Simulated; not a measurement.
# LuO3Pr, HSE06: a self-consistent calculation at fixed positions

Program: an electronic-structure code (development build), plane waves with its own PAW datasets. The cell is a known structure type with other elements put in, at an estimated volume. It was generated, and needn't be a real material.

## Input

Lengths are in Å, energies in eV and positions fractional. Keys for the starting density, mixing and convergence are left out.

```yaml
crystal:
  lattice:
    - [3.989259, 0.0, 0.0]
    - [0.0, 3.989259, 0.0]
    - [0.0, 0.0, 3.989259]
  atoms:
    - { symbol: Lu, position: [0.5, 0.5, 0.5] }
    - { symbol: O, position: [0.5, 0.5, 0.0] }
    - { symbol: O, position: [0.0, 0.5, 0.5] }
    - { symbol: O, position: [0.5, 0.0, 0.5] }
    - { symbol: Pr, position: [0.0, 0.0, 0.0], spin: 2.0 }
kpoints:
  mp_grid: { grid: [5, 5, 5], shift: [0, 0, 0] }
magnetization:
  spin_polarized: true
scf:
  occupations: { method: fermi_dirac }
hamiltonian:
  pseudopotentials: { kind: paw }
  xc: hse06
basis:
  ecutwfc: 420
```

## Result

- Free energy: -23378.2799 eV per cell, -4675.6560 eV per atom (its zero depends on the PAW datasets)
- Energy extrapolated to zero smearing: -23378.2799 eV per cell
- Valence electrons: 56
- k-points at the start of the run: 10
- Spin: collinear
- Total spin moment of the cell: about 2.0 μB

Electrons near each atom are the smooth valence density's integral over a sphere (radii in Å: Lu 1.40, O 0.95, Pr 1.40). The spheres may overlap, only waves up to 11 Å⁻¹ are summed, and the values aren't ionic charges. The spin moments are the program's own, from other spheres that don't overlap.

| Atom | Electrons | Spin moment, μB |
|---|---|---|
| Lu 1 | 24.39 | 0.00 |
| O 2 | 5.85 | -0.01 |
| O 3 | 5.85 | -0.01 |
| O 4 | 5.85 | -0.01 |
| Pr 5 | 10.12 | 1.98 |

Long-wave Fourier components of the smooth valence density, as its integral over the cell times exp(-iG·r), in electrons:

| h k l | d, Å | Re | Im |
|---|---|---|---|
| 0 0 1 | 3.989 | -17.6 | 0.00 |
| 0 1 0 | 3.989 | -17.6 | 0.00 |
| 1 0 0 | 3.989 | -17.6 | 0.00 |
| 0 1 1 | 2.821 | 17.4 | 0.00 |
| 0 1 -1 | 2.821 | 17.4 | 0.00 |
| 1 0 1 | 2.821 | 17.4 | 0.00 |
| 1 0 -1 | 2.821 | 17.4 | 0.00 |
| 1 1 0 | 2.821 | 17.4 | 0.00 |
| 1 -1 0 | 2.821 | 17.4 | 0.00 |
| 1 1 1 | 2.303 | 0.17 | 0.00 |
| 1 1 -1 | 2.303 | 0.11 | 0.00 |
| 1 -1 1 | 2.303 | 0.11 | 0.00 |
| 1 -1 -1 | 2.303 | 0.11 | 0.00 |
| 0 0 2 | 1.995 | 24.2 | 0.00 |

This state isn't known to be the ground state. A hybrid can settle in a wrong state on a partly filled d or f shell, so these values are doubtful.
